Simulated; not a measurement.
# HS, r2SCAN: a self-consistent calculation at fixed positions

Program: an electronic-structure code (development build), plane waves with its own PAW datasets. The system is an isolated atom, molecule or cluster in a periodic box.

## Input

Lengths are in Å, energies in eV and positions fractional. Keys for the starting density, mixing and convergence are left out.

```yaml
crystal:
  lattice:
    - [9.582742, 0.0, 0.0]
    - [0.0, 9.582742, 0.0]
    - [0.0, 0.0, 9.582742]
  atoms:
    - { symbol: H, position: [0.5, 0.5, 0.434728966], spin: 1.5 }
    - { symbol: S, position: [0.5, 0.5, 0.565271034], spin: 1.5 }
kpoints:
  mp_grid: { grid: [1, 1, 1], shift: [0.0, 0.0, 0.0] }
magnetization:
  spin_polarized: true
scf:
  occupations: { method: fermi_dirac }
hamiltonian:
  pseudopotentials: { kind: paw }
  xc: r2scan
basis:
  ecutwfc: 500
```

## Result

- Free energy: -920.1837 eV per cell, -460.0918 eV per atom (its zero depends on the PAW datasets)
- Energy extrapolated to zero smearing: -920.1821 eV per cell
- Valence electrons: 7
- k-points at the start of the run: 1 (the crystal's symmetry wasn't imposed)
- Spin: collinear
- Total spin moment of the cell: about 1.0 μB

Electrons near each atom are the smooth valence density's integral over a sphere (radii in Å: H 0.66, S 1.32). The spheres may overlap, only waves up to 11 Å⁻¹ are summed, and the values aren't ionic charges. The spin moments are the program's own, from other spheres that don't overlap.

| Atom | Electrons | Spin moment, μB |
|---|---|---|
| H 1 | 0.86 | -0.01 |
| S 2 | 5.27 | 0.10 |

Long-wave Fourier components of the smooth valence density, as its integral over the cell times exp(-iG·r), in electrons:

| h k l | d, Å | Re | Im |
|---|---|---|---|
| 0 0 1 | 9.583 | -5.95 | 1.91 |
| 0 1 0 | 9.583 | -6.43 | 0.00 |
| 1 0 0 | 9.583 | -6.43 | 0.00 |
| 0 1 1 | 6.776 | 5.47 | -1.73 |
| 0 1 -1 | 6.776 | 5.47 | 1.73 |
| 1 0 1 | 6.776 | 5.47 | -1.73 |
| 1 0 -1 | 6.776 | 5.47 | 1.73 |
| 1 1 0 | 6.776 | 5.82 | 0.00 |
| 1 -1 0 | 6.776 | 6.02 | 0.00 |
| 1 1 1 | 5.533 | -4.96 | 1.53 |
| 1 1 -1 | 5.533 | -4.96 | -1.53 |
| 1 -1 1 | 5.533 | -5.13 | 1.60 |
| 1 -1 -1 | 5.533 | -5.13 | -1.60 |
| 0 0 2 | 4.791 | 3.54 | -2.66 |

This state isn't known to be the ground state.
